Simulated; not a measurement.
# Sm6N2LiIn, PBE: a self-consistent calculation at fixed positions

Program: an electronic-structure code (development build), plane waves with its own PAW datasets. The cell is a crystal's, with a point defect. It was generated, and needn't be a real material.

## Input

Lengths are in Å, energies in eV and positions fractional. Keys for the starting density, mixing and convergence are left out.

```yaml
crystal:
  lattice:
    - [9.668115, -0.001465, 0.001893]
    - [-0.000733, 4.832709, -0.003307]
    - [0.000946, -0.003307, 4.830032]
  atoms:
    - { symbol: Sm, position: [0.24525, 0.497611, 0.988303] }
    - { symbol: Sm, position: [0.748051, 0.503592, 0.011401] }
    - { symbol: Sm, position: [0.997428, 0.491512, 0.488828] }
    - { symbol: Sm, position: [0.499247, 0.50295, 0.516153] }
    - { symbol: Sm, position: [0.252041, 0.003532, 0.496156] }
    - { symbol: Sm, position: [0.742091, 0.012025, 0.489341] }
    - { symbol: "N", position: [0.259128, 0.505811, 0.491076] }
    - { symbol: "N", position: [0.749752, 0.489913, 0.503836] }
    - { symbol: Li, position: [0.000529, 0.991277, 0.008621] }
    - { symbol: In, position: [0.499011, 0.988818, 0.014353] }
kpoints:
  mp_grid: { grid: [2, 4, 4], shift: [0.0, 0.5, 0.5] }
magnetization:
  spin_polarized: false
scf:
  occupations: { method: fermi_dirac }
  lower_state_search: "off"
hamiltonian:
  pseudopotentials: { kind: paw }
  xc: pbe
basis:
  ecutwfc: 420
```

## Result

- Free energy: -56017.7207 eV per cell, -5601.7721 eV per atom (its zero depends on the PAW datasets)
- Energy extrapolated to zero smearing: -56015.6091 eV per cell
- Valence electrons: 122
- k-points at the start of the run: 16
- Spin: not polarised

Electrons near each atom are the smooth valence density's integral over a sphere (radii in Å: Sm 1.40, N 1.02, Li 1.40, In 1.40). The spheres may overlap, only waves up to 11 Å⁻¹ are summed, and the values aren't ionic charges.

| Atom | Electrons |
|---|---|
| Sm 1 | 13.83 |
| Sm 2 | 13.83 |
| Sm 3 | 13.81 |
| Sm 4 | 13.86 |
| Sm 5 | 13.83 |
| Sm 6 | 13.85 |
| N 7 | 4.86 |
| N 8 | 4.87 |
| Li 9 | 2.68 |
| In 10 | 11.56 |

Long-wave Fourier components of the smooth valence density, as its integral over the cell times exp(-iG·r), in electrons:

| h k l | d, Å | Re | Im |
|---|---|---|---|
| 1 0 0 | 9.668 | -10.4 | 0.08 |
| 2 0 0 | 4.834 | -20.3 | -0.80 |
| 0 1 0 | 4.833 | -20.4 | -0.80 |
| 0 0 1 | 4.830 | -20.4 | -1.93 |
| 1 -1 0 | 4.323 | -8.78 | 1.12 |
| 1 1 0 | 4.322 | -7.51 | -1.62 |
| 1 0 1 | 4.322 | -4.47 | -1.30 |
| 1 0 -1 | 4.320 | -8.18 | 0.95 |
| 0 1 -1 | 3.419 | -1.38 | 4.12 |
| 2 -1 0 | 3.418 | -1.24 | -2.00 |
| 2 0 1 | 3.417 | -1.31 | -0.43 |
| 2 1 0 | 3.417 | -1.39 | 0.71 |
| 2 0 -1 | 3.416 | -1.34 | -1.27 |
| 0 1 1 | 3.414 | -1.39 | 0.22 |

This state isn't known to be the ground state.
